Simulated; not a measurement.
# Cd6Sm2Si3, a composed functional: a self-consistent calculation at fixed positions

Program: an electronic-structure code (development build), plane waves with its own PAW datasets. The cell is a known structure type with other elements put in, then strained and with its atoms displaced. It was generated, and needn't be a real material.

## Input

Lengths are in Å, energies in eV and positions fractional. Keys for the starting density, mixing and convergence are left out.

```yaml
crystal:
  lattice:
    - [8.192987, -0.050403, 0.033038]
    - [-4.140144, 7.117161, 0.034249]
    - [0.017587, 0.031205, 4.331126]
  atoms:
    - { symbol: Cd, position: [0.189412, 0.992589, 0.983735] }
    - { symbol: Cd, position: [0.801175, 0.80642, 0.967464] }
    - { symbol: Cd, position: [0.991168, 0.205782, 0.98073] }
    - { symbol: Sm, position: [0.314258, 0.646097, 0.994465] }
    - { symbol: Sm, position: [0.6785, 0.330687, 0.998204] }
    - { symbol: Si, position: [0.398359, 0.005213, 0.504055] }
    - { symbol: Si, position: [0.605981, 0.615296, 0.49638] }
    - { symbol: Si, position: [0.992749, 0.374529, 0.51478] }
    - { symbol: Cd, position: [0.712182, 0.011924, 0.494735] }
    - { symbol: Cd, position: [0.281893, 0.27328, 0.512535] }
    - { symbol: Cd, position: [0.989006, 0.702337, 0.504366] }
kpoints:
  mp_grid: { grid: [3, 3, 4], shift: [0.0, 0.0, 0.0] }
magnetization:
  spin_polarized: false
scf:
  occupations: { method: fermi_dirac, width: 0.134 }
  lower_state_search: standard
hamiltonian:
  pseudopotentials: { kind: paw }
  xc: { exchange: r2scan, correlation: pbesol }
basis:
  ecutwfc: 500
```

## Result

- Free energy: -68116.7478 eV per cell, -6192.4316 eV per atom (its zero depends on the PAW datasets)
- Energy extrapolated to zero smearing: -68116.5027 eV per cell
- Valence electrons: 164
- k-points at the start of the run: 19
- Spin: not polarised

Electrons near each atom are the smooth valence density's integral over a sphere (radii in Å: Cd 1.40, Sm 1.40, Si 1.40). The spheres may overlap, only waves up to 11 Å⁻¹ are summed, and the values aren't ionic charges.

| Atom | Electrons |
|---|---|
| Cd 1 | 18.89 |
| Cd 2 | 18.91 |
| Cd 3 | 19.00 |
| Sm 4 | 13.62 |
| Sm 5 | 13.64 |
| Si 6 | 3.27 |
| Si 7 | 3.24 |
| Si 8 | 3.41 |
| Cd 9 | 18.84 |
| Cd 10 | 18.76 |
| Cd 11 | 18.76 |

Long-wave Fourier components of the smooth valence density, as its integral over the cell times exp(-iG·r), in electrons:

| h k l | d, Å | Re | Im |
|---|---|---|---|
| 1 -1 0 | 7.132 | 20.5 | 0.88 |
| 0 1 0 | 7.091 | 23.4 | -2.95 |
| 1 0 0 | 7.056 | 28.0 | 2.48 |
| 0 0 1 | 4.331 | 15.6 | 8.87 |
| 1 -2 0 | 4.117 | -5.72 | 8.50 |
| 2 -1 0 | 4.096 | -5.87 | -14.9 |
| 1 1 0 | 4.073 | -4.90 | 13.6 |
| 0 1 1 | 3.720 | 5.11 | 3.08 |
| 1 0 1 | 3.715 | 9.79 | 3.32 |
| 1 -1 -1 | 3.702 | 5.95 | -2.37 |
| 1 -1 1 | 3.702 | 6.39 | 7.25 |
| 0 1 -1 | 3.672 | 6.07 | -0.93 |
| 1 0 -1 | 3.668 | 9.12 | -3.99 |
| 2 -2 0 | 3.566 | -27.2 | -4.51 |

This state isn't known to be the ground state.
